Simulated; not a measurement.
# NSc, a composed functional: a self-consistent calculation at fixed positions

Program: an electronic-structure code (development build), plane waves with its own PAW datasets. The cell is a known structure type with other elements put in, then strained and with its atoms displaced. It was generated, and needn't be a real material.

## Input

Lengths are in Å, energies in eV and positions fractional. Keys for the starting density, mixing and convergence are left out.

```yaml
crystal:
  lattice:
    - [0.005351, 2.239465, 2.236335]
    - [2.289368, -0.002305, 2.243991]
    - [2.279725, 2.237478, 0.007338]
  atoms:
    - { symbol: "N", position: [0.062585, 0.102253, 0.910051] }
    - { symbol: Sc, position: [0.514163, 0.462665, 0.413692] }
kpoints:
  mp_grid: { grid: [7, 7, 7], shift: [0.5, 0.5, 0.5] }
magnetization:
  spin_polarized: false
scf:
  occupations: { method: fermi_dirac, width: 0.1239 }
  lower_state_search: "off"
hamiltonian:
  pseudopotentials: { kind: paw }
  xc: { exchange: rpw86, correlation: pbe }
basis:
  ecutwfc: 420
```

## Result

- Free energy: -2547.3346 eV per cell, -1273.6673 eV per atom (its zero depends on the PAW datasets)
- Energy extrapolated to zero smearing: -2547.3346 eV per cell
- Valence electrons: 16
- k-points at the start of the run: 172
- Spin: not polarised

Electrons near each atom are the smooth valence density's integral over a sphere (radii in Å: N 1.02, Sc 1.40). The spheres may overlap, only waves up to 11 Å⁻¹ are summed, and the values aren't ionic charges.

| Atom | Electrons |
|---|---|
| N 1 | 5.07 |
| Sc 2 | 10.41 |

Long-wave Fourier components of the smooth valence density, as the integral over the cell of the density times exp(-iG·r), in electrons:

| h k l | d, Å | Re | Im |
|---|---|---|---|
| 0 1 0 | 2.608 | -2.99 | -3.20 |
| 1 1 1 | 2.605 | -1.58 | -5.03 |
| 1 0 0 | 2.597 | -2.71 | -0.69 |
| 0 0 1 | 2.594 | -2.16 | -1.22 |
| 0 1 1 | 2.282 | 6.15 | 3.19 |
| 1 0 1 | 2.240 | 6.88 | 2.54 |
| 1 1 0 | 2.236 | 5.95 | -1.58 |
| 1 2 1 | 1.603 | 2.23 | 1.05 |
| 1 -1 0 | 1.600 | 3.85 | -0.56 |
| 1 1 2 | 1.597 | 2.18 | 2.72 |
| 1 0 -1 | 1.592 | 2.84 | -2.61 |
| 0 1 -1 | 1.583 | 2.96 | -1.97 |
| 2 1 1 | 1.582 | 3.01 | 0.56 |
| 0 2 1 | 1.374 | -0.47 | -2.15 |

This state isn't known to be the ground state.
